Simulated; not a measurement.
# Se4Ag2Al2, PBEsol: a self-consistent calculation at fixed positions

Program: an electronic-structure code (development build), plane waves with its own PAW datasets. The cell is a known structure type with other elements put in, then strained and with its atoms displaced. It was generated, and needn't be a real material.

## Input

Lengths are in Å, energies in eV and positions fractional. Keys for the starting density, mixing and convergence are left out.

```yaml
crystal:
  lattice:
    - [-0.018829, 5.662417, 0.029682]
    - [5.734128, -0.018829, -0.013289]
    - [2.87057, 2.792936, -5.490784]
  atoms:
    - { symbol: Se, position: [0.376167, 0.422255, 0.734196] }
    - { symbol: Se, position: [0.637314, 0.109758, 0.245033] }
    - { symbol: Se, position: [0.883281, 0.852707, 0.717602] }
    - { symbol: Se, position: [0.136555, 0.623207, 0.229641] }
    - { symbol: Ag, position: [0.026498, 0.0342, 0.991557] }
    - { symbol: Ag, position: [0.724662, 0.236302, 0.494348] }
    - { symbol: Al, position: [0.484626, 0.501024, 0.007752] }
    - { symbol: Al, position: [0.232656, 0.697705, 0.505873] }
kpoints:
  mp_grid: { grid: [4, 4, 4], shift: [0.0, 0.5, 0.0] }
magnetization:
  spin_polarized: false
scf:
  occupations: { method: fermi_dirac }
  lower_state_search: "off"
hamiltonian:
  pseudopotentials: { kind: paw }
  xc: pbesol
basis:
  ecutwfc: 420
```

## Result

- Free energy: -37793.4233 eV per cell, -4724.1779 eV per atom (its zero depends on the PAW datasets)
- Energy extrapolated to zero smearing: -37793.4233 eV per cell
- Valence electrons: 108
- k-points at the start of the run: 32
- Spin: not polarised

Electrons near each atom are the smooth valence density's integral over a sphere (radii in Å: Se 1.40, Ag 1.40, Al 1.40). The spheres may overlap, only waves up to 11 Å⁻¹ are summed, and the values aren't ionic charges.

| Atom | Electrons |
|---|---|
| Se 1 | 15.45 |
| Se 2 | 15.30 |
| Se 3 | 15.20 |
| Se 4 | 15.30 |
| Ag 5 | 18.30 |
| Ag 6 | 18.32 |
| Al 7 | 2.27 |
| Al 8 | 2.50 |

Long-wave Fourier components of the smooth valence density, as the integral over the cell of the density times exp(-iG·r), in electrons:

| h k l | d, Å | Re | Im |
|---|---|---|---|
| 0 0 1 | 5.499 | -2.03 | 0.06 |
| 0 1 1 | 5.094 | 7.94 | 6.59 |
| 0 1 0 | 5.075 | 12.1 | -12.7 |
| 1 0 0 | 5.056 | 12.5 | 11.2 |
| 1 0 1 | 5.013 | 18.0 | -17.8 |
| 1 -1 0 | 4.042 | -0.51 | 4.45 |
| 1 1 1 | 4.016 | 0.60 | -8.93 |
| 1 -1 -1 | 3.274 | 21.0 | -44.0 |
| 1 1 0 | 3.249 | 29.4 | 43.8 |
| 1 -1 1 | 3.240 | 24.3 | 47.5 |
| 1 1 2 | 3.236 | 33.9 | -43.3 |
| 0 1 2 | 3.095 | 21.0 | -16.4 |
| 1 0 -1 | 3.092 | 12.9 | -16.9 |
| 0 1 -1 | 3.082 | 13.3 | 12.4 |

This state isn't known to be the ground state.
